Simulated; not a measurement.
# Pd2B2Lu, r2SCAN: a self-consistent calculation at fixed positions

Program: an electronic-structure code (development build), plane waves with its own PAW datasets. The cell is a known structure type with other elements put in, then strained and with its atoms displaced. It was generated, and needn't be a real material.

## Input

Lengths are in Å, energies in eV and positions fractional. Keys for the starting density, mixing and convergence are left out.

```yaml
crystal:
  lattice:
    - [0.066923, 3.776335, -0.031401]
    - [3.683913, 0.066923, -0.140297]
    - [2.044399, 1.95945, -4.44938]
  atoms:
    - { symbol: Pd, position: [0.667803, 0.24046, 0.504295] }
    - { symbol: Pd, position: [0.263629, 0.766442, 0.434369] }
    - { symbol: B, position: [0.412558, 0.473711, 0.179385] }
    - { symbol: B, position: [0.609637, 0.706575, 0.718393] }
    - { symbol: Lu, position: [0.938495, 0.993436, 0.055143] }
kpoints:
  mp_grid: { grid: [5, 6, 4], shift: [0.5, 0.0, 0.5] }
magnetization:
  spin_polarized: false
scf:
  occupations: { method: fermi_dirac }
  lower_state_search: "off"
hamiltonian:
  pseudopotentials: { kind: paw }
  xc: r2scan
basis:
  ecutwfc: 500
```

## Result

- Free energy: -29027.1956 eV per cell, -5805.4391 eV per atom (its zero depends on the PAW datasets)
- Energy extrapolated to zero smearing: -29027.1576 eV per cell
- Valence electrons: 67
- k-points at the start of the run: 60
- Spin: not polarised

Electrons near each atom are the smooth valence density's integral over a sphere (radii in Å: Pd 1.40, B 1.15, Lu 1.40). The spheres may overlap, only waves up to 11 Å⁻¹ are summed, and the values aren't ionic charges.

| Atom | Electrons |
|---|---|
| Pd 1 | 18.23 |
| Pd 2 | 18.15 |
| B 3 | 3.09 |
| B 4 | 3.31 |
| Lu 5 | 23.29 |

Long-wave Fourier components of the smooth valence density, as its integral over the cell times exp(-iG·r), in electrons:

| h k l | d, Å | Re | Im |
|---|---|---|---|
| 0 0 1 | 4.354 | -7.91 | -12.2 |
| 1 0 1 | 3.482 | 18.3 | 1.02 |
| 0 1 1 | 3.482 | 18.8 | -4.36 |
| 1 0 0 | 3.444 | 6.95 | 5.55 |
| 0 1 0 | 3.296 | 18.2 | 2.00 |
| 1 1 1 | 2.680 | -1.19 | -7.33 |
| 1 -1 0 | 2.588 | -2.86 | 1.66 |
| 0 1 2 | 2.367 | 6.47 | -11.2 |
| 1 1 2 | 2.353 | 29.4 | 6.26 |
| 1 0 2 | 2.317 | 16.6 | -2.33 |
| 1 0 -1 | 2.284 | 20.0 | 9.39 |
| 1 -1 -1 | 2.268 | 27.1 | 9.68 |
| 1 1 0 | 2.217 | 28.3 | 8.61 |
| 0 1 -1 | 2.197 | 8.18 | 5.67 |

This state isn't known to be the ground state.
